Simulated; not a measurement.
# Ce2Ni4, PBE: a self-consistent calculation at fixed positions

Program: an electronic-structure code (development build), plane waves with its own PAW datasets. The cell is a known structure type with other elements put in, then strained and with its atoms displaced. It was generated, and needn't be a real material.

## Input

Lengths are in Å, energies in eV and positions fractional. Keys for the starting density, mixing and convergence are left out.

```yaml
crystal:
  lattice:
    - [0.072189, 3.650083, 3.577082]
    - [3.64943, -0.018955, 3.668226]
    - [3.6245, 3.716297, 0.005975]
  atoms:
    - { symbol: Ce, position: [0.037131, 0.000312, 0.975278] }
    - { symbol: Ce, position: [0.242081, 0.260599, 0.234789] }
    - { symbol: Ni, position: [0.698868, 0.619583, 0.597933] }
    - { symbol: Ni, position: [0.104695, 0.635914, 0.633157] }
    - { symbol: Ni, position: [0.625332, 0.651226, 0.108777] }
    - { symbol: Ni, position: [0.612984, 0.148852, 0.632239] }
kpoints:
  mp_grid: { grid: [5, 4, 4], shift: [0.5, 0.0, 0.5] }
magnetization:
  spin_polarized: false
scf:
  occupations: { method: fermi_dirac }
  lower_state_search: "off"
hamiltonian:
  pseudopotentials: { kind: paw }
  xc: pbe
basis:
  ecutwfc: 420
```

## Result

- Free energy: -36512.0332 eV per cell, -6085.3389 eV per atom (its zero depends on the PAW datasets)
- Energy extrapolated to zero smearing: -36511.8453 eV per cell
- Valence electrons: 96
- k-points at the start of the run: 40
- Spin: not polarised

Electrons near each atom are the smooth valence density's integral over a sphere (radii in Å: Ce 1.40, Ni 1.38). The spheres may overlap, only waves up to 11 Å⁻¹ are summed, and the values aren't ionic charges.

| Atom | Electrons |
|---|---|
| Ce 1 | 9.57 |
| Ce 2 | 9.57 |
| Ni 3 | 17.80 |
| Ni 4 | 17.82 |
| Ni 5 | 17.72 |
| Ni 6 | 17.72 |

Long-wave Fourier components of the smooth valence density, as its integral over the cell times exp(-iG·r), in electrons:

| h k l | d, Å | Re | Im |
|---|---|---|---|
| 0 1 0 | 4.252 | -14.6 | 15.2 |
| 1 1 1 | 4.223 | -14.7 | -16.5 |
| 0 0 1 | 4.211 | -13.7 | 16.1 |
| 1 0 0 | 4.111 | -8.04 | 17.5 |
| 1 0 1 | 3.692 | -6.44 | -0.87 |
| 1 1 0 | 3.618 | -8.57 | 0.16 |
| 0 1 1 | 3.600 | 4.98 | 0.85 |
| 0 1 -1 | 2.615 | 7.19 | 1.62 |
| 1 1 2 | 2.595 | 6.56 | -1.13 |
| 1 2 1 | 2.587 | 7.12 | 2.29 |
| 1 -1 0 | 2.560 | 5.33 | -9.55 |
| 2 1 1 | 2.554 | 9.55 | 4.63 |
| 1 0 -1 | 2.518 | 3.84 | -8.10 |
| 1 0 2 | 2.234 | 17.3 | 18.6 |

This state isn't known to be the ground state.
